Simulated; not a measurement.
# Pt4Sb8, PBE: a self-consistent calculation at fixed positions

Program: an electronic-structure code (development build), plane waves with its own PAW datasets. The cell is a known structure type with other elements put in, then strained and with its atoms displaced. It was generated, and needn't be a real material.

## Input

Lengths are in Å, energies in eV and positions fractional. Keys for the starting density, mixing and convergence are left out.

```yaml
crystal:
  lattice:
    - [6.588896, -0.109919, 0.045074]
    - [-0.109919, 6.547017, 0.008872]
    - [0.045074, 0.008872, 6.602969]
  atoms:
    - { symbol: Pt, position: [0.020004, 0.027931, 0.001005] }
    - { symbol: Pt, position: [0.489041, 0.037378, 0.482218] }
    - { symbol: Pt, position: [0.486354, 0.520058, 0.044529] }
    - { symbol: Pt, position: [0.017956, 0.496166, 0.488897] }
    - { symbol: Sb, position: [0.361567, 0.406048, 0.385478] }
    - { symbol: Sb, position: [0.138875, 0.616516, 0.86783] }
    - { symbol: Sb, position: [0.862474, 0.167525, 0.613201] }
    - { symbol: Sb, position: [0.618374, 0.957517, 0.140774] }
    - { symbol: Sb, position: [0.64593, 0.615879, 0.580613] }
    - { symbol: Sb, position: [0.860556, 0.352835, 0.094988] }
    - { symbol: Sb, position: [0.161999, 0.883742, 0.396233] }
    - { symbol: Sb, position: [0.352837, 0.140938, 0.894786] }
kpoints:
  mp_grid: { grid: [3, 3, 3], shift: [0.5, 0.5, 0.0] }
magnetization:
  spin_polarized: false
scf:
  occupations: { method: fermi_dirac }
  lower_state_search: "off"
hamiltonian:
  pseudopotentials: { kind: paw }
  xc: pbe
basis:
  ecutwfc: 420
```

## Result

- Free energy: -101969.4825 eV per cell, -8497.4569 eV per atom (its zero depends on the PAW datasets)
- Energy extrapolated to zero smearing: -101969.4238 eV per cell
- Valence electrons: 192
- k-points at the start of the run: 14
- Spin: not polarised

Electrons near each atom are the smooth valence density's integral over a sphere (radii in Å: Pt 1.40, Sb 1.40). The spheres may overlap, only waves up to 11 Å⁻¹ are summed, and the values aren't ionic charges.

| Atom | Electrons |
|---|---|
| Pt 1 | 17.18 |
| Pt 2 | 17.25 |
| Pt 3 | 17.02 |
| Pt 4 | 17.27 |
| Sb 5 | 13.43 |
| Sb 6 | 13.08 |
| Sb 7 | 13.16 |
| Sb 8 | 13.24 |
| Sb 9 | 13.11 |
| Sb 10 | 13.20 |
| Sb 11 | 13.17 |
| Sb 12 | 13.29 |

Long-wave Fourier components of the smooth valence density, as its integral over the cell times exp(-iG·r), in electrons:

| h k l | d, Å | Re | Im |
|---|---|---|---|
| 0 0 1 | 6.603 | -3.77 | -8.93 |
| 1 0 0 | 6.586 | -1.90 | -8.67 |
| 0 1 0 | 6.544 | -1.68 | -14.5 |
| 1 -1 0 | 4.722 | -9.44 | 2.69 |
| 1 0 1 | 4.695 | 2.69 | 9.32 |
| 0 1 1 | 4.655 | 6.07 | -7.69 |
| 0 1 -1 | 4.641 | 5.46 | -2.45 |
| 1 0 -1 | 4.631 | 1.30 | -12.4 |
| 1 1 0 | 4.566 | 3.63 | -1.55 |
| 1 -1 1 | 3.855 | 23.9 | 4.57 |
| 1 -1 -1 | 3.827 | 17.9 | 4.73 |
| 1 1 1 | 3.776 | 24.6 | -3.29 |
| 1 1 -1 | 3.735 | 20.3 | 0.99 |
| 0 0 2 | 3.301 | 58.3 | -0.53 |

This state isn't known to be the ground state.
